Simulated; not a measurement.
# S4GaGeF, BLYP: a self-consistent calculation at fixed positions

Program: an electronic-structure code (development build), plane waves with its own PAW datasets. The cell is a known structure type with other elements put in, then strained and with its atoms displaced. It was generated, and needn't be a real material.

## Input

Lengths are in Å, energies in eV and positions fractional. Keys for the starting density, mixing and convergence are left out.

```yaml
crystal:
  lattice:
    - [3.775827, 0.039165, -0.00168]
    - [-1.853996, 3.183848, -0.001877]
    - [-0.005461, -0.010199, 11.982286]
  atoms:
    - { symbol: S, position: [0.046843, 0.098226, 0.320607] }
    - { symbol: S, position: [0.333249, 0.675825, 0.084841] }
    - { symbol: Ga, position: [0.361738, 0.675647, 0.292097] }
    - { symbol: Ge, position: [0.249532, 0.599841, 0.818872] }
    - { symbol: F, position: [0.007452, 0.006848, 0.568594] }
    - { symbol: S, position: [0.699155, 0.308496, 0.930964] }
    - { symbol: S, position: [0.391409, 0.718319, 0.627035] }
kpoints:
  mp_grid: { grid: [6, 6, 2], shift: [0.5, 0.5, 0.0] }
magnetization:
  spin_polarized: false
scf:
  occupations: { method: fermi_dirac, width: 0.0383 }
  lower_state_search: "off"
hamiltonian:
  pseudopotentials: { kind: paw }
  xc: blyp
basis:
  ecutwfc: 420
```

## Result

- Free energy: -12530.1538 eV per cell, -1790.0220 eV per atom (its zero depends on the PAW datasets)
- Energy extrapolated to zero smearing: -12530.1460 eV per cell
- Valence electrons: 58
- k-points at the start of the run: 36
- Spin: not polarised

Electrons near each atom are the smooth valence density's integral over a sphere (radii in Å: S 1.32, Ga 1.40, Ge 1.40, F 0.96). The spheres may overlap, only waves up to 11 Å⁻¹ are summed, and the values aren't ionic charges.

| Atom | Electrons |
|---|---|
| S 1 | 5.79 |
| S 2 | 5.09 |
| Ga 3 | 12.66 |
| Ge 4 | 12.86 |
| F 5 | 6.58 |
| S 6 | 5.17 |
| S 7 | 4.95 |

Long-wave Fourier components of the smooth valence density, as its integral over the cell times exp(-iG·r), in electrons:

| h k l | d, Å | Re | Im |
|---|---|---|---|
| 0 0 1 | 11.982 | -0.21 | 1.46 |
| 0 0 2 | 5.991 | -11.3 | 8.41 |
| 0 0 3 | 3.994 | 2.11 | 13.2 |
| 1 0 0 | 3.283 | -2.13 | -20.1 |
| 1 -1 0 | 3.223 | -6.13 | 20.7 |
| 0 1 0 | 3.203 | -7.05 | 14.7 |
| 1 0 -1 | 3.167 | -5.56 | -4.42 |
| 1 0 1 | 3.165 | -4.95 | 4.16 |
| 1 -1 1 | 3.112 | -7.94 | -3.44 |
| 1 -1 -1 | 3.112 | -12.1 | 2.49 |
| 0 1 -1 | 3.096 | -11.6 | 2.47 |
| 0 1 1 | 3.093 | -8.02 | -3.82 |
| 0 0 4 | 2.996 | -2.80 | -24.7 |
| 1 0 -2 | 2.881 | 0.15 | 15.5 |

This state isn't known to be the ground state.
